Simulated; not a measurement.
# Mo4Se8Ga, a composed functional: a self-consistent calculation at fixed positions

Program: an electronic-structure code (development build), plane waves with its own PAW datasets. The cell matches entry 4003978 of the Crystallography Open Database, at 1.016 times its volume per atom.

## Input

Lengths are in Å, energies in eV and positions fractional. Keys for the starting density, mixing and convergence are left out.

```yaml
crystal:
  lattice:
    - [-3.62927266, 3.59736091, 5.10990136]
    - [3.62927266, -3.59736091, 5.10990136]
    - [3.62927266, 3.59736091, -5.10990136]
  atoms:
    - { symbol: Mo, position: [0.703, 0.897, 0.806] }
    - { symbol: Mo, position: [0.091, 0.897, 0.194] }
    - { symbol: Mo, position: [0.101, 0.892, 0.791] }
    - { symbol: Mo, position: [0.101, 0.31, 0.209] }
    - { symbol: Se, position: [0.405, 0.141, 0.264] }
    - { symbol: Se, position: [0.877, 0.141, 0.736] }
    - { symbol: Se, position: [0.869, 0.155, 0.286] }
    - { symbol: Se, position: [0.869, 0.583, 0.714] }
    - { symbol: Se, position: [0.923, 0.642, 0.281] }
    - { symbol: Se, position: [0.361, 0.642, 0.719] }
    - { symbol: Se, position: [0.37, 0.644, 0.274] }
    - { symbol: Se, position: [0.37, 0.096, 0.726] }
    - { symbol: Ga, position: [0.5, 0.5, 0.0] }
kpoints:
  mp_grid: { grid: [3, 3, 4], shift: [0.5, 0.0, 0.5] }
magnetization:
  spin_polarized: false
scf:
  occupations: { method: fermi_dirac }
  lower_state_search: "off"
hamiltonian:
  pseudopotentials: { kind: paw }
  xc: { exchange: { slater: 0.48, rpw86: 0.52 }, correlation: lda }
basis:
  ecutwfc: 420
```

## Result

- Free energy: -67297.3360 eV per cell, -5176.7182 eV per atom (its zero depends on the PAW datasets)
- Energy extrapolated to zero smearing: -67297.2380 eV per cell
- Valence electrons: 197
- k-points at the start of the run: 18
- Spin: not polarised

Electrons near each atom are the smooth valence density's integral over a sphere (radii in Å: Mo 1.40, Se 1.40, Ga 1.40). The spheres may overlap, only waves up to 11 Å⁻¹ are summed, and the values aren't ionic charges.

| Atom | Electrons |
|---|---|
| Mo 1 | 12.75 |
| Mo 2 | 12.75 |
| Mo 3 | 12.84 |
| Mo 4 | 12.84 |
| Se 5 | 15.24 |
| Se 6 | 15.24 |
| Se 7 | 15.25 |
| Se 8 | 15.25 |
| Se 9 | 15.17 |
| Se 10 | 15.17 |
| Se 11 | 15.11 |
| Se 12 | 15.12 |
| Ga 13 | 12.18 |

Long-wave Fourier components of the smooth valence density, as its integral over the cell times exp(-iG·r), in electrons:

| h k l | d, Å | Re | Im |
|---|---|---|---|
| 1 0 -1 | 5.918 | 10.9 | 9.16 |
| 0 1 0 | 5.918 | 10.9 | 9.16 |
| 0 1 -1 | 5.883 | 15.7 | -11.2 |
| 1 0 0 | 5.883 | 15.7 | -11.2 |
| 1 1 -1 | 5.110 | 8.82 | 1.20 |
| 1 -1 0 | 5.110 | 6.56 | 0.00 |
| 0 0 1 | 5.110 | 6.56 | 0.00 |
| 1 -1 -1 | 3.629 | 15.7 | 0.00 |
| 0 2 -1 | 3.613 | 15.0 | -0.74 |
| 1 1 0 | 3.613 | 15.0 | -0.74 |
| 1 1 -2 | 3.613 | 15.0 | -0.74 |
| 2 0 -1 | 3.613 | 15.0 | -0.74 |
| 1 -1 1 | 3.597 | 16.4 | 0.00 |
| 0 1 1 | 3.089 | -13.5 | 10.5 |

This state isn't known to be the ground state.
